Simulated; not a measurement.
# Sr2CuScO2, r2SCAN: a self-consistent calculation at fixed positions

Program: an electronic-structure code (development build), plane waves with its own PAW datasets. The cell is a known structure type with other elements put in, then strained and with its atoms displaced. It was generated, and needn't be a real material.

## Input

Lengths are in Å, energies in eV and positions fractional. Keys for the starting density, mixing and convergence are left out.

```yaml
crystal:
  lattice:
    - [1.944436, 3.3708, 9.5e-05]
    - [-1.94179, 3.369272, -3.0e-05]
    - [-1.942376, 1.122666, 9.183452]
  atoms:
    - { symbol: Sr, position: [0.770873, 0.525087, 0.233191] }
    - { symbol: Sr, position: [0.271994, 0.505358, 0.749351] }
    - { symbol: Cu, position: [0.520089, 0.983719, 0.511888] }
    - { symbol: Sc, position: [0.991363, 0.99592, 0.99203] }
    - { symbol: O, position: [0.429748, 0.184394, 0.316751] }
    - { symbol: O, position: [0.55673, 0.84156, 0.694104] }
kpoints:
  mp_grid: { grid: [5, 6, 2], shift: [0.5, 0.0, 0.5] }
magnetization:
  spin_polarized: true
scf:
  occupations: { method: fermi_dirac, width: 0.0111 }
hamiltonian:
  pseudopotentials: { kind: paw }
  xc: r2scan
basis:
  ecutwfc: 500
```

## Result

- Free energy: -17019.6302 eV per cell, -2836.6050 eV per atom (its zero depends on the PAW datasets)
- Energy extrapolated to zero smearing: -17019.6302 eV per cell
- Valence electrons: 62
- k-points at the start of the run: 30
- Spin: collinear
- Total spin moment of the cell: about 2.0 μB

Electrons near each atom are the smooth valence density's integral over a sphere (radii in Å: Sr 1.40, Cu 1.40, Sc 1.40, O 0.95). The spheres may overlap, only waves up to 11 Å⁻¹ are summed, and the values aren't ionic charges. The spin moments are the program's own, from other spheres that don't overlap.

| Atom | Electrons | Spin moment, μB |
|---|---|---|
| Sr 1 | 8.23 | 0.04 |
| Sr 2 | 8.39 | 0.02 |
| Cu 3 | 19.60 | 0.01 |
| Sc 4 | 9.52 | 1.00 |
| O 5 | 5.73 | 0.02 |
| O 6 | 5.87 | 0.03 |

Long-wave Fourier components of the smooth valence density, as its integral over the cell times exp(-iG·r), in electrons:

| h k l | d, Å | Re | Im |
|---|---|---|---|
| 0 0 1 | 9.184 | -11.6 | 2.06 |
| 0 0 2 | 4.592 | 3.69 | -2.60 |
| 1 1 0 | 3.345 | -16.7 | 1.43 |
| 1 0 0 | 3.343 | -17.4 | 1.82 |
| 0 1 1 | 3.341 | -18.0 | 1.12 |
| 1 1 1 | 3.273 | 19.9 | 0.60 |
| 1 0 -1 | 3.271 | 18.4 | 1.64 |
| 0 1 0 | 3.269 | 16.0 | 2.27 |
| 0 0 3 | 3.061 | -0.69 | 3.11 |
| 1 1 -1 | 3.027 | 27.1 | -1.63 |
| 1 0 1 | 3.026 | 29.8 | -3.03 |
| 0 1 2 | 3.024 | 32.7 | -0.19 |
| 1 1 2 | 2.875 | -7.35 | 3.52 |
| 1 0 -2 | 2.873 | -5.55 | -0.06 |

This state isn't known to be the ground state.
